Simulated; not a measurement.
# Hf2F2Ge2, ωPBEh: a self-consistent calculation at fixed positions

Program: an electronic-structure code (development build), plane waves with its own PAW datasets. The cell is a known structure type with other elements put in, at an estimated volume. It was generated, and needn't be a real material.

## Input

Lengths are in Å, energies in eV and positions fractional. Keys for the starting density, mixing and convergence are left out.

```yaml
crystal:
  lattice:
    - [3.369633, 0.0, 0.0]
    - [0.0, 3.369633, 0.0]
    - [0.0, 0.0, 7.401003]
  atoms:
    - { symbol: Hf, position: [0.0, 0.5, 0.241] }
    - { symbol: Hf, position: [0.5, 0.0, 0.759] }
    - { symbol: F, position: [0.0, 0.5, 0.62] }
    - { symbol: F, position: [0.5, 0.0, 0.38] }
    - { symbol: Ge, position: [0.0, 0.0, 0.0] }
    - { symbol: Ge, position: [0.5, 0.5, 0.0] }
kpoints:
  mp_grid: { grid: [3, 3, 2], shift: [0, 0, 0] }
magnetization:
  spin_polarized: false
scf:
  occupations: { method: fermi_dirac }
hamiltonian:
  pseudopotentials: { kind: paw }
  xc: wpbeh
basis:
  ecutwfc: 420
```

## Result

The hybrid ran on the mesh above. Its free energy and density were then corrected to a 5×5×3 mesh, by adding the change that a PBE run showed between the two meshes.

- Free energy: -41630.9334 eV per cell, -6938.4889 eV per atom (its zero depends on the PAW datasets)
- Valence electrons: 94
- k-points at the start of the run: 6
- Spin: not polarised

Electrons near each atom are the smooth valence density's integral over a sphere (radii in Å: Hf 1.40, F 0.96, Ge 1.40). The spheres may overlap, only waves up to 11 Å⁻¹ are summed, and the values aren't ionic charges.

| Atom | Electrons |
|---|---|
| Hf 1 | 24.31 |
| Hf 2 | 24.31 |
| F 3 | 6.71 |
| F 4 | 6.71 |
| Ge 5 | 14.29 |
| Ge 6 | 14.29 |

Long-wave Fourier components of the smooth valence density, as its integral over the cell times exp(-iG·r), in electrons:

| h k l | d, Å | Re | Im |
|---|---|---|---|
| 0 0 1 | 7.401 | 19.2 | 0.00 |
| 0 0 2 | 3.700 | -16.5 | 0.00 |
| 0 1 1 | 3.067 | 0.00 | 27.7 |
| 0 1 -1 | 3.067 | 0.00 | -27.7 |
| 1 0 1 | 3.067 | 0.00 | -27.7 |
| 1 0 -1 | 3.067 | 0.00 | 27.7 |
| 0 1 2 | 2.491 | 0.00 | 13.4 |
| 0 1 -2 | 2.491 | 0.00 | -13.4 |
| 1 0 2 | 2.491 | 0.00 | -13.4 |
| 1 0 -2 | 2.491 | 0.00 | 13.4 |
| 0 0 3 | 2.467 | 17.7 | 0.00 |
| 1 1 0 | 2.383 | -21.7 | 0.00 |
| 1 -1 0 | 2.383 | -21.7 | 0.00 |
| 1 1 1 | 2.268 | 21.3 | 0.00 |

This state isn't known to be the ground state.
